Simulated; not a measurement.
# MgAlF5Ge2Hf2S2, PBE: a self-consistent calculation at fixed positions

Program: an electronic-structure code (development build), plane waves with its own PAW datasets. The cell is a stack of two films. It was generated, and needn't be a real material.

## Input

Lengths are in Å, energies in eV and positions fractional. Keys for the starting density, mixing and convergence are left out.

```yaml
crystal:
  lattice:
    - [4.438184, 0.010572, 0.020992]
    - [0.641184, 3.471181, 0.050247]
    - [0.062829, 0.177177, 13.179993]
  atoms:
    - { symbol: Mg, position: [0.25011, 0.554765, 0.375822] }
    - { symbol: Al, position: [0.628937, 0.847984, 0.167955] }
    - { symbol: F, position: [0.875525, 0.77718, 0.257625] }
    - { symbol: F, position: [0.402454, 0.026663, 0.070809] }
    - { symbol: F, position: [0.695379, 0.35213, 0.15303] }
    - { symbol: F, position: [0.406526, 0.983, 0.264571] }
    - { symbol: F, position: [0.854819, 0.710188, 0.03932] }
    - { symbol: Ge, position: [0.322128, 0.194577, 0.513207] }
    - { symbol: Ge, position: [0.81672, 0.676003, 0.516502] }
    - { symbol: Hf, position: [0.853066, 0.191983, 0.674778] }
    - { symbol: Hf, position: [0.30257, 0.737037, 0.901683] }
    - { symbol: S, position: [0.805034, 0.152905, 0.849696] }
    - { symbol: S, position: [0.314639, 0.666488, 0.717378] }
kpoints:
  mp_grid: { grid: [4, 5, 2], shift: [0.5, 0.5, 0.5] }
magnetization:
  spin_polarized: false
scf:
  occupations: { method: fermi_dirac }
  lower_state_search: "off"
hamiltonian:
  pseudopotentials: { kind: paw }
  xc: pbe
basis:
  ecutwfc: 420
```

## Result

- Free energy: -48346.7625 eV per cell, -3718.9817 eV per atom (its zero depends on the PAW datasets)
- Energy extrapolated to zero smearing: -48346.7197 eV per cell
- Valence electrons: 140
- k-points at the start of the run: 20
- Spin: not polarised

Electrons near each atom are the smooth valence density's integral over a sphere (radii in Å: Mg 1.40, Al 1.40, F 0.96, Ge 1.40, Hf 1.40, S 1.32). The spheres may overlap, only waves up to 11 Å⁻¹ are summed, and the values aren't ionic charges.

| Atom | Electrons |
|---|---|
| Mg 1 | 9.11 |
| Al 2 | 6.51 |
| F 3 | 6.85 |
| F 4 | 6.79 |
| F 5 | 6.86 |
| F 6 | 6.83 |
| F 7 | 6.69 |
| Ge 8 | 13.13 |
| Ge 9 | 13.11 |
| Hf 10 | 24.11 |
| Hf 11 | 23.68 |
| S 12 | 5.56 |
| S 13 | 5.50 |

Long-wave Fourier components of the smooth valence density, as its integral over the cell times exp(-iG·r), in electrons:

| h k l | d, Å | Re | Im |
|---|---|---|---|
| 0 0 1 | 13.176 | -5.49 | 16.6 |
| 0 0 2 | 6.588 | 6.39 | -4.64 |
| 0 0 3 | 4.392 | -1.92 | 15.5 |
| 1 0 0 | 4.362 | 0.55 | -1.58 |
| 1 0 1 | 4.147 | -14.2 | 1.82 |
| 1 0 -1 | 4.136 | -9.21 | -20.5 |
| 1 0 2 | 3.645 | 32.5 | -24.3 |
| 1 0 -2 | 3.630 | -45.5 | -4.30 |
| 0 1 0 | 3.469 | 5.47 | 10.2 |
| 0 1 1 | 3.377 | 14.4 | 24.7 |
| 0 1 -1 | 3.332 | -5.06 | 18.0 |
| 0 0 4 | 3.294 | -0.58 | 12.5 |
| 0 1 2 | 3.104 | -39.4 | 2.51 |
| 1 0 3 | 3.102 | 23.6 | 3.15 |

This state isn't known to be the ground state.
